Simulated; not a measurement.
# Ag4Cs8Nb8, PBE: a self-consistent calculation at fixed positions

Program: an electronic-structure code (development build), plane waves with its own PAW datasets. The cell is disordered. It was generated, and needn't be a real material.

## Input

Lengths are in Å, energies in eV and positions fractional. Keys for the starting density, mixing and convergence are left out.

```yaml
crystal:
  lattice:
    - [8.935513, 1.149958, -0.902609]
    - [-1.077502, 7.923849, -1.831802]
    - [-0.879944, -1.686849, 10.740265]
  atoms:
    - { symbol: Ag, position: [0.069148, 0.415437, 0.274855] }
    - { symbol: Ag, position: [0.683945, 0.635169, 0.738756] }
    - { symbol: Ag, position: [0.576033, 0.086119, 0.002801] }
    - { symbol: Ag, position: [0.396378, 0.688804, 0.783899] }
    - { symbol: Cs, position: [0.177658, 0.314389, 0.546587] }
    - { symbol: Cs, position: [0.199844, 0.405485, 0.007262] }
    - { symbol: Cs, position: [0.792194, 0.177163, 0.303837] }
    - { symbol: Cs, position: [0.488059, 0.515768, 0.34721] }
    - { symbol: Cs, position: [0.530736, 0.319237, 0.807615] }
    - { symbol: Cs, position: [0.221344, 0.827368, 0.545887] }
    - { symbol: Cs, position: [0.524446, 0.761593, 0.108141] }
    - { symbol: Cs, position: [0.884127, 0.015715, 0.872158] }
    - { symbol: Nb, position: [0.915264, 0.626839, 0.591143] }
    - { symbol: Nb, position: [0.305115, 0.11114, 0.25398] }
    - { symbol: Nb, position: [0.88069, 0.014291, 0.557072] }
    - { symbol: Nb, position: [0.264738, 0.976807, 0.95546] }
    - { symbol: Nb, position: [0.889002, 0.373154, 0.760453] }
    - { symbol: Nb, position: [0.074453, 0.820741, 0.083596] }
    - { symbol: Nb, position: [0.83768, 0.439913, 0.062952] }
    - { symbol: Nb, position: [0.919265, 0.776348, 0.287589] }
kpoints:
  mp_grid: { grid: [2, 3, 2], shift: [0.0, 0.0, 0.5] }
magnetization:
  spin_polarized: false
scf:
  occupations: { method: fermi_dirac }
  lower_state_search: "off"
hamiltonian:
  pseudopotentials: { kind: paw }
  xc: pbe
basis:
  ecutwfc: 420
```

## Result

- Free energy: -112115.7536 eV per cell, -5605.7877 eV per atom (its zero depends on the PAW datasets)
- Energy extrapolated to zero smearing: -112115.1959 eV per cell
- Valence electrons: 252
- k-points at the start of the run: 6
- Spin: not polarised

Electrons near each atom are the smooth valence density's integral over a sphere (radii in Å: Ag 1.40, Cs 1.40, Nb 1.40). The spheres may overlap, only waves up to 11 Å⁻¹ are summed, and the values aren't ionic charges.

| Atom | Electrons |
|---|---|
| Ag 1 | 18.02 |
| Ag 2 | 18.04 |
| Ag 3 | 18.00 |
| Ag 4 | 18.04 |
| Cs 5 | 6.72 |
| Cs 6 | 6.72 |
| Cs 7 | 6.71 |
| Cs 8 | 6.69 |
| Cs 9 | 6.72 |
| Cs 10 | 6.72 |
| Cs 11 | 6.72 |
| Cs 12 | 6.72 |
| Nb 13 | 10.97 |
| Nb 14 | 11.07 |
| Nb 15 | 11.08 |
| Nb 16 | 11.10 |
| Nb 17 | 11.05 |
| Nb 18 | 11.02 |
| Nb 19 | 11.06 |
| Nb 20 | 11.07 |

Long-wave Fourier components of the smooth valence density, as its integral over the cell times exp(-iG·r), in electrons:

| h k l | d, Å | Re | Im |
|---|---|---|---|
| 0 0 1 | 9.964 | 27.6 | 7.60 |
| 1 0 0 | 8.860 | 21.4 | 8.51 |
| 0 1 0 | 7.644 | -11.4 | 12.3 |
| 0 1 -1 | 7.525 | 39.9 | 5.64 |
| 1 0 -1 | 7.422 | -6.42 | 21.3 |
| 1 0 1 | 6.034 | -47.8 | -30.1 |
| 1 1 -1 | 6.027 | -27.9 | -33.9 |
| 1 -1 0 | 5.969 | -13.1 | -6.01 |
| 1 1 0 | 5.622 | -11.8 | -17.0 |
| 1 -1 1 | 5.483 | -37.3 | -3.91 |
| 0 1 1 | 5.219 | -4.67 | -17.8 |
| 0 1 -2 | 5.106 | 30.6 | -13.0 |
| 0 0 2 | 4.982 | -21.3 | -5.19 |
| 1 -1 -1 | 4.822 | -21.6 | -19.1 |

This state isn't known to be the ground state.
